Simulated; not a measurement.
# Au3Cd, a composed functional: a self-consistent calculation at fixed positions

Program: an electronic-structure code (development build), plane waves with its own PAW datasets. The cell is strained, with displaced atoms. It was generated, and needn't be a real material.

## Input

Lengths are in Å, energies in eV and positions fractional. Keys for the starting density, mixing and convergence are left out.

```yaml
crystal:
  lattice:
    - [4.201091, -0.002943, 0.000386]
    - [-0.002943, 4.196861, -0.009724]
    - [0.000388, -0.009776, 4.229303]
  atoms:
    - { symbol: Au, position: [0.99792, 0.428949, 0.47489] }
    - { symbol: Au, position: [0.535433, 0.957298, 0.445517] }
    - { symbol: Cd, position: [0.04486, 0.96411, 0.929302] }
    - { symbol: Au, position: [0.498595, 0.502112, 0.975226] }
kpoints:
  mp_grid: { grid: [3, 3, 3], shift: [0, 0, 0] }
magnetization:
  spin_polarized: false
scf:
  occupations: { method: cold, width: 0.0104 }
hamiltonian:
  pseudopotentials: { kind: paw }
  xc:
    exchange: pbe
    correlation: pbe
    exx: { coeff: 0.453, omega: 0.303 }
basis:
  ecutwfc: 420
```

## Result

The hybrid ran on the mesh above. Its free energy and density were then corrected to a 4×4×4 mesh, by adding the change that a PBE run showed between the two meshes.

- Free energy: -47725.5507 eV per cell, -11931.3877 eV per atom (its zero depends on the PAW datasets)
- Valence electrons: 77
- k-points at the start of the run: 14
- Spin: not polarised

Electrons near each atom are the smooth valence density's integral over a sphere (radii in Å: Au 1.40, Cd 1.40). The spheres may overlap, only waves up to 11 Å⁻¹ are summed, and the values aren't ionic charges.

| Atom | Electrons |
|---|---|
| Au 1 | 17.86 |
| Au 2 | 17.87 |
| Cd 3 | 18.75 |
| Au 4 | 17.87 |

Long-wave Fourier components of the smooth valence density, as its integral over the cell times exp(-iG·r), in electrons:

| h k l | d, Å | Re | Im |
|---|---|---|---|
| 0 0 1 | 4.229 | 0.59 | 1.93 |
| 1 0 0 | 4.201 | 1.03 | -1.16 |
| 0 1 0 | 4.197 | 1.82 | 1.33 |
| 0 1 -1 | 2.986 | 1.10 | 3.30 |
| 1 0 1 | 2.981 | 1.76 | -0.35 |
| 1 0 -1 | 2.980 | -3.25 | -11.8 |
| 0 1 1 | 2.972 | -1.02 | 6.61 |
| 1 -1 0 | 2.971 | 2.49 | 4.20 |
| 1 1 0 | 2.967 | 2.92 | -6.52 |
| 1 -1 1 | 2.435 | 39.0 | -3.01 |
| 1 1 -1 | 2.433 | 37.3 | -6.93 |
| 1 -1 -1 | 2.427 | 30.0 | -22.7 |
| 1 1 1 | 2.425 | 36.1 | 14.7 |
| 0 0 2 | 2.115 | 27.1 | 17.4 |

This state isn't known to be the ground state.
